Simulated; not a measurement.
# Br8Mo2, PBE: a self-consistent calculation at fixed positions

Program: an electronic-structure code (development build), plane waves with its own PAW datasets. The cell is a known structure type with other elements put in, then strained and with its atoms displaced. It was generated, and needn't be a real material.

## Input

Lengths are in Å, energies in eV and positions fractional. Keys for the starting density, mixing and convergence are left out.

```yaml
crystal:
  lattice:
    - [-4.246041, 4.381584, 4.132476]
    - [4.147652, -4.242221, 3.868817]
    - [4.558529, 4.554708, -3.977927]
  atoms:
    - { symbol: Br, position: [0.315123, 0.76472, 0.524854] }
    - { symbol: Br, position: [0.794383, 0.744229, 0.427025] }
    - { symbol: Br, position: [0.726836, 0.776502, 0.873988] }
    - { symbol: Br, position: [0.79052, 0.401714, 0.035833] }
    - { symbol: Br, position: [0.633176, 0.180732, 0.410991] }
    - { symbol: Br, position: [0.19827, 0.601085, 0.938155] }
    - { symbol: Br, position: [0.275637, 0.203679, 0.095056] }
    - { symbol: Br, position: [0.184196, 0.245113, 0.559119] }
    - { symbol: Mo, position: [0.18389, 0.913016, 0.266296] }
    - { symbol: Mo, position: [0.870215, 0.105249, 0.736252] }
kpoints:
  mp_grid: { grid: [3, 3, 3], shift: [0.0, 0.5, 0.5] }
magnetization:
  spin_polarized: false
scf:
  occupations: { method: fermi_dirac }
  lower_state_search: "off"
hamiltonian:
  pseudopotentials: { kind: paw }
  xc: pbe
basis:
  ecutwfc: 420
```

## Result

- Free energy: -32177.6323 eV per cell, -3217.7632 eV per atom (its zero depends on the PAW datasets)
- Energy extrapolated to zero smearing: -32177.3909 eV per cell
- Valence electrons: 84
- k-points at the start of the run: 14
- Spin: not polarised

Electrons near each atom are the smooth valence density's integral over a sphere (radii in Å: Br 1.40, Mo 1.40). The spheres may overlap, only waves up to 11 Å⁻¹ are summed, and the values aren't ionic charges.

| Atom | Electrons |
|---|---|
| Br 1 | 5.96 |
| Br 2 | 5.98 |
| Br 3 | 5.93 |
| Br 4 | 5.93 |
| Br 5 | 5.95 |
| Br 6 | 5.96 |
| Br 7 | 5.96 |
| Br 8 | 5.97 |
| Mo 9 | 12.06 |
| Mo 10 | 11.98 |

Long-wave Fourier components of the smooth valence density, as its integral over the cell times exp(-iG·r), in electrons:

| h k l | d, Å | Re | Im |
|---|---|---|---|
| 0 0 1 | 6.457 | -3.57 | -0.85 |
| 1 0 0 | 6.062 | 12.0 | -2.73 |
| 1 -1 0 | 6.011 | 0.90 | -0.64 |
| 1 0 -1 | 5.963 | 18.0 | -3.73 |
| 0 1 -1 | 5.848 | -15.9 | 0.98 |
| 0 1 0 | 5.806 | 15.3 | -0.30 |
| 1 -1 1 | 4.457 | -26.2 | 2.25 |
| 1 -1 -1 | 4.344 | 25.2 | -5.15 |
| 1 1 -1 | 3.998 | 3.05 | -1.83 |
| 1 0 1 | 3.669 | -10.9 | 5.08 |
| 0 1 -2 | 3.609 | -4.97 | 0.40 |
| 1 0 -2 | 3.604 | 0.17 | 0.45 |
| 0 1 1 | 3.579 | -2.84 | -3.02 |
| 2 -1 0 | 3.533 | -5.20 | 5.98 |

This state isn't known to be the ground state.
